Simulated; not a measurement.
# Rh4Se8, a composed functional: a self-consistent calculation at fixed positions

Program: an electronic-structure code (development build), plane waves with its own PAW datasets. The cell is a known structure type with other elements put in, then strained and with its atoms displaced. It was generated, and needn't be a real material.

## Input

Lengths are in Å, energies in eV and positions fractional. Keys for the starting density, mixing and convergence are left out.

```yaml
crystal:
  lattice:
    - [6.244011, -0.056749, -0.042136]
    - [-0.056749, 6.390041, -0.084196]
    - [-0.042136, -0.084196, 6.406068]
  atoms:
    - { symbol: Rh, position: [0.001466, 1.6e-05, 0.989091] }
    - { symbol: Rh, position: [0.490575, 0.999247, 0.506817] }
    - { symbol: Rh, position: [0.511546, 0.50632, 0.002092] }
    - { symbol: Rh, position: [0.992449, 0.494777, 0.507053] }
    - { symbol: Se, position: [0.380897, 0.380516, 0.383057] }
    - { symbol: Se, position: [0.13219, 0.609601, 0.865383] }
    - { symbol: Se, position: [0.885217, 0.117695, 0.611583] }
    - { symbol: Se, position: [0.603969, 0.875158, 0.107183] }
    - { symbol: Se, position: [0.618019, 0.61068, 0.612437] }
    - { symbol: Se, position: [0.871436, 0.386732, 0.116345] }
    - { symbol: Se, position: [0.111504, 0.867017, 0.378253] }
    - { symbol: Se, position: [0.374706, 0.118275, 0.88917] }
kpoints:
  mp_grid: { grid: [3, 3, 3], shift: [0.0, 0.5, 0.5] }
magnetization:
  spin_polarized: false
scf:
  occupations: { method: cold, width: 0.0968 }
  lower_state_search: "off"
hamiltonian:
  pseudopotentials: { kind: paw }
  xc: { exchange: slater, correlation: pbe }
basis:
  ecutwfc: 420
```

## Result

- Free energy: -67676.4767 eV per cell, -5639.7064 eV per atom (its zero depends on the PAW datasets)
- Energy extrapolated to zero smearing: -67676.4787 eV per cell
- Valence electrons: 196
- k-points at the start of the run: 14
- Spin: not polarised

Electrons near each atom are the smooth valence density's integral over a sphere (radii in Å: Rh 1.40, Se 1.40). The spheres may overlap, only waves up to 11 Å⁻¹ are summed, and the values aren't ionic charges.

| Atom | Electrons |
|---|---|
| Rh 1 | 16.00 |
| Rh 2 | 15.99 |
| Rh 3 | 16.15 |
| Rh 4 | 16.15 |
| Se 5 | 14.81 |
| Se 6 | 14.81 |
| Se 7 | 14.82 |
| Se 8 | 14.84 |
| Se 9 | 14.84 |
| Se 10 | 14.80 |
| Se 11 | 14.80 |
| Se 12 | 14.84 |

Long-wave Fourier components of the smooth valence density, as its integral over the cell times exp(-iG·r), in electrons:

| h k l | d, Å | Re | Im |
|---|---|---|---|
| 0 0 1 | 6.404 | -0.45 | 2.60 |
| 0 1 0 | 6.388 | -2.47 | 0.73 |
| 1 0 0 | 6.243 | -1.22 | -0.73 |
| 0 1 -1 | 4.584 | 1.01 | -0.10 |
| 1 -1 0 | 4.506 | -0.21 | -1.74 |
| 1 0 -1 | 4.501 | -4.25 | -1.71 |
| 0 1 1 | 4.464 | 2.04 | 1.09 |
| 1 0 1 | 4.440 | -1.50 | 1.97 |
| 1 1 0 | 4.425 | 1.32 | -4.28 |
| 1 -1 1 | 3.700 | 8.76 | 0.36 |
| 1 1 -1 | 3.689 | 10.5 | -2.45 |
| 1 -1 -1 | 3.670 | 13.8 | 1.02 |
| 1 1 1 | 3.593 | 9.09 | -3.90 |
| 0 0 2 | 3.202 | 54.1 | -0.40 |

This state isn't known to be the ground state.
